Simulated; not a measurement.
# BeF6Mg2, PBE: a self-consistent calculation at fixed positions

Program: an electronic-structure code (development build), plane waves with its own PAW datasets. The cell is a known structure type with other elements put in, then strained and with its atoms displaced. It was generated, and needn't be a real material.

## Input

Lengths are in Å, energies in eV and positions fractional. Keys for the starting density, mixing and convergence are left out.

```yaml
crystal:
  lattice:
    - [5.97114, -0.049798, 0.094074]
    - [-3.028696, 5.102881, -0.055029]
    - [0.077905, -0.007642, 4.876644]
  atoms:
    - { symbol: Be, position: [0.97954, 0.009495, 0.998216] }
    - { symbol: F, position: [0.149888, 0.893115, 0.195938] }
    - { symbol: F, position: [0.158534, 0.276734, 0.214689] }
    - { symbol: F, position: [0.725278, 0.877829, 0.236908] }
    - { symbol: F, position: [0.841946, 0.129882, 0.819583] }
    - { symbol: F, position: [0.271581, 0.106078, 0.792421] }
    - { symbol: F, position: [0.867226, 0.707753, 0.776309] }
    - { symbol: Mg, position: [0.344091, 0.678585, 0.287922] }
    - { symbol: Mg, position: [0.678108, 0.334594, 0.725574] }
kpoints:
  mp_grid: { grid: [4, 4, 4], shift: [0.5, 0.0, 0.0] }
magnetization:
  spin_polarized: false
scf:
  occupations: { method: fermi_dirac, width: 0.0291 }
  lower_state_search: "off"
hamiltonian:
  pseudopotentials: { kind: paw }
  xc: pbe
basis:
  ecutwfc: 420
```

## Result

- Free energy: -8798.2259 eV per cell, -977.5807 eV per atom (its zero depends on the PAW datasets)
- Energy extrapolated to zero smearing: -8798.2259 eV per cell
- Valence electrons: 64
- k-points at the start of the run: 32
- Spin: not polarised

Electrons near each atom are the smooth valence density's integral over a sphere (radii in Å: Be 1.31, F 0.96, Mg 1.40). The spheres may overlap, only waves up to 11 Å⁻¹ are summed, and the values aren't ionic charges.

| Atom | Electrons |
|---|---|
| Be 1 | 3.72 |
| F 2 | 6.70 |
| F 3 | 6.71 |
| F 4 | 6.73 |
| F 5 | 6.76 |
| F 6 | 6.71 |
| F 7 | 6.71 |
| Mg 8 | 8.91 |
| Mg 9 | 9.14 |

Long-wave Fourier components of the smooth valence density, as its integral over the cell times exp(-iG·r), in electrons:

| h k l | d, Å | Re | Im |
|---|---|---|---|
| 1 -1 0 | 5.184 | 6.09 | -1.24 |
| 1 0 0 | 5.108 | 6.47 | 0.17 |
| 0 1 0 | 5.077 | 10.1 | -0.07 |
| 0 0 1 | 4.875 | 7.62 | -0.25 |
| 1 -1 1 | 3.603 | 24.3 | -3.93 |
| 1 0 1 | 3.573 | -14.0 | 0.97 |
| 0 1 -1 | 3.521 | -10.6 | -0.61 |
| 0 1 1 | 3.512 | 22.8 | -3.85 |
| 1 -1 -1 | 3.501 | -16.5 | 2.18 |
| 1 0 -1 | 3.482 | 24.9 | -1.80 |
| 2 -1 0 | 2.984 | 4.95 | -4.43 |
| 1 -2 0 | 2.966 | 6.50 | -0.34 |
| 1 1 0 | 2.923 | 6.31 | -2.20 |
| 2 -2 0 | 2.592 | -21.1 | -0.62 |

This state isn't known to be the ground state.
